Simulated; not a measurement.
# PbS2Cl2, PBE: a self-consistent calculation at fixed positions

Program: an electronic-structure code (development build), plane waves with its own PAW datasets. The system is an isolated atom, molecule or cluster in a periodic box.

## Input

Lengths are in Å, energies in eV and positions fractional. Keys for the starting density, mixing and convergence are left out.

```yaml
crystal:
  lattice:
    - [10.096756, 0.0, 0.0]
    - [0.0, 10.096756, 0.0]
    - [0.0, 0.0, 10.096756]
  atoms:
    - { symbol: Pb, position: [0.5, 0.5, 0.5] }
    - { symbol: S, position: [0.632416623, 0.632416623, 0.632416623] }
    - { symbol: S, position: [0.632416623, 0.367583377, 0.367583377] }
    - { symbol: Cl, position: [0.359746255, 0.640253745, 0.359746255] }
    - { symbol: Cl, position: [0.359746255, 0.359746255, 0.640253745] }
kpoints:
  mp_grid: { grid: [1, 1, 1], shift: [0.0, 0.0, 0.0] }
magnetization:
  spin_polarized: false
scf:
  occupations: { method: fermi_dirac, width: 0.0288 }
  lower_state_search: "off"
hamiltonian:
  pseudopotentials: { kind: paw }
  xc: pbe
basis:
  ecutwfc: 420
```

## Result

- Free energy: -15867.1386 eV per cell, -3173.4277 eV per atom (its zero depends on the PAW datasets)
- Energy extrapolated to zero smearing: -15867.0971 eV per cell
- Valence electrons: 40
- k-points at the start of the run: 1
- Spin: not polarised

Electrons near each atom are the smooth valence density's integral over a sphere (radii in Å: Pb 1.40, S 1.32, Cl 1.28). The spheres may overlap, only waves up to 11 Å⁻¹ are summed, and the values aren't ionic charges.

| Atom | Electrons |
|---|---|
| Pb 1 | 12.25 |
| S 2 | 5.05 |
| S 3 | 5.05 |
| Cl 4 | 6.14 |
| Cl 5 | 6.14 |

Long-wave Fourier components of the smooth valence density, as its integral over the cell times exp(-iG·r), in electrons:

| h k l | d, Å | Re | Im |
|---|---|---|---|
| 0 0 1 | 10.097 | -28.8 | 0.00 |
| 0 1 0 | 10.097 | -28.8 | 0.00 |
| 1 0 0 | 10.097 | -28.8 | -2.12 |
| 0 1 1 | 7.139 | 23.6 | 0.00 |
| 0 1 -1 | 7.139 | 19.8 | 0.00 |
| 1 0 1 | 7.139 | 21.7 | 1.03 |
| 1 0 -1 | 7.139 | 21.7 | 1.03 |
| 1 1 0 | 7.139 | 21.7 | 1.03 |
| 1 -1 0 | 7.139 | 21.7 | 1.03 |
| 1 1 1 | 5.829 | -18.2 | -9.66 |
| 1 1 -1 | 5.829 | -16.2 | 8.73 |
| 1 -1 1 | 5.829 | -16.2 | 8.73 |
| 1 -1 -1 | 5.829 | -18.2 | -9.66 |
| 0 0 2 | 5.048 | 7.86 | 0.00 |

This state isn't known to be the ground state.
